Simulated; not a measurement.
# Sr2F2Bi2S4, r2SCAN: a self-consistent calculation at fixed positions

Program: an electronic-structure code (development build), plane waves with its own PAW datasets. The cell is strained, with displaced atoms. It was generated, and needn't be a real material.

## Input

Lengths are in Å, energies in eV and positions fractional. Keys for the starting density, mixing and convergence are left out.

```yaml
crystal:
  lattice:
    - [4.154161, 0.050001, -0.048328]
    - [0.050001, 4.182413, -0.009473]
    - [-0.163667, -0.032081, 13.917535]
  atoms:
    - { symbol: Sr, position: [0.233786, 0.240418, 0.116695] }
    - { symbol: Sr, position: [0.6713, 0.819571, 0.885318] }
    - { symbol: F, position: [0.715266, 0.239124, 0.992629] }
    - { symbol: F, position: [0.264419, 0.751024, 0.005381] }
    - { symbol: Bi, position: [0.198227, 0.242872, 0.618036] }
    - { symbol: Bi, position: [0.715824, 0.770776, 0.371932] }
    - { symbol: S, position: [0.318788, 0.216483, 0.377316] }
    - { symbol: S, position: [0.734852, 0.735308, 0.624345] }
    - { symbol: S, position: [0.231057, 0.301536, 0.828654] }
    - { symbol: S, position: [0.839493, 0.785446, 0.192771] }
kpoints:
  mp_grid: { grid: [4, 4, 2], shift: [0.5, 0.5, 0.5] }
magnetization:
  spin_polarized: false
scf:
  occupations: { method: gaussian, width: 0.0237 }
  lower_state_search: "off"
hamiltonian:
  pseudopotentials: { kind: paw }
  xc: r2scan
basis:
  ecutwfc: 500
```

## Result

- Free energy: -37187.1541 eV per cell, -3718.7154 eV per atom (its zero depends on the PAW datasets)
- Energy extrapolated to zero smearing: -37187.1541 eV per cell
- Valence electrons: 88
- k-points at the start of the run: 16
- Spin: not polarised

Electrons near each atom are the smooth valence density's integral over a sphere (radii in Å: Sr 1.40, F 0.96, Bi 1.40, S 1.32). The spheres may overlap, only waves up to 11 Å⁻¹ are summed, and the values aren't ionic charges.

| Atom | Electrons |
|---|---|
| Sr 1 | 7.98 |
| Sr 2 | 8.06 |
| F 3 | 6.73 |
| F 4 | 6.72 |
| Bi 5 | 12.52 |
| Bi 6 | 12.71 |
| S 7 | 5.31 |
| S 8 | 5.20 |
| S 9 | 5.22 |
| S 10 | 5.34 |

Long-wave Fourier components of the smooth valence density, as the integral over the cell of the density times exp(-iG·r), in electrons:

| h k l | d, Å | Re | Im |
|---|---|---|---|
| 0 0 1 | 13.915 | 4.13 | -0.89 |
| 0 0 2 | 6.957 | 9.44 | 1.19 |
| 0 0 3 | 4.638 | 17.4 | 3.36 |
| 0 1 0 | 4.181 | 5.42 | -0.41 |
| 1 0 0 | 4.152 | -2.63 | -0.69 |
| 0 1 -1 | 4.009 | -7.27 | 1.59 |
| 1 0 -1 | 4.005 | -8.86 | -1.88 |
| 0 1 1 | 4.000 | 8.99 | -2.16 |
| 1 0 1 | 3.954 | 4.45 | -0.66 |
| 1 0 -2 | 3.603 | 14.3 | 8.70 |
| 0 1 -2 | 3.591 | 17.0 | -4.29 |
| 0 1 2 | 3.577 | -15.3 | 0.64 |
| 1 0 2 | 3.530 | -21.2 | -11.5 |
| 0 0 4 | 3.479 | -23.7 | -1.36 |

This state isn't known to be the ground state.
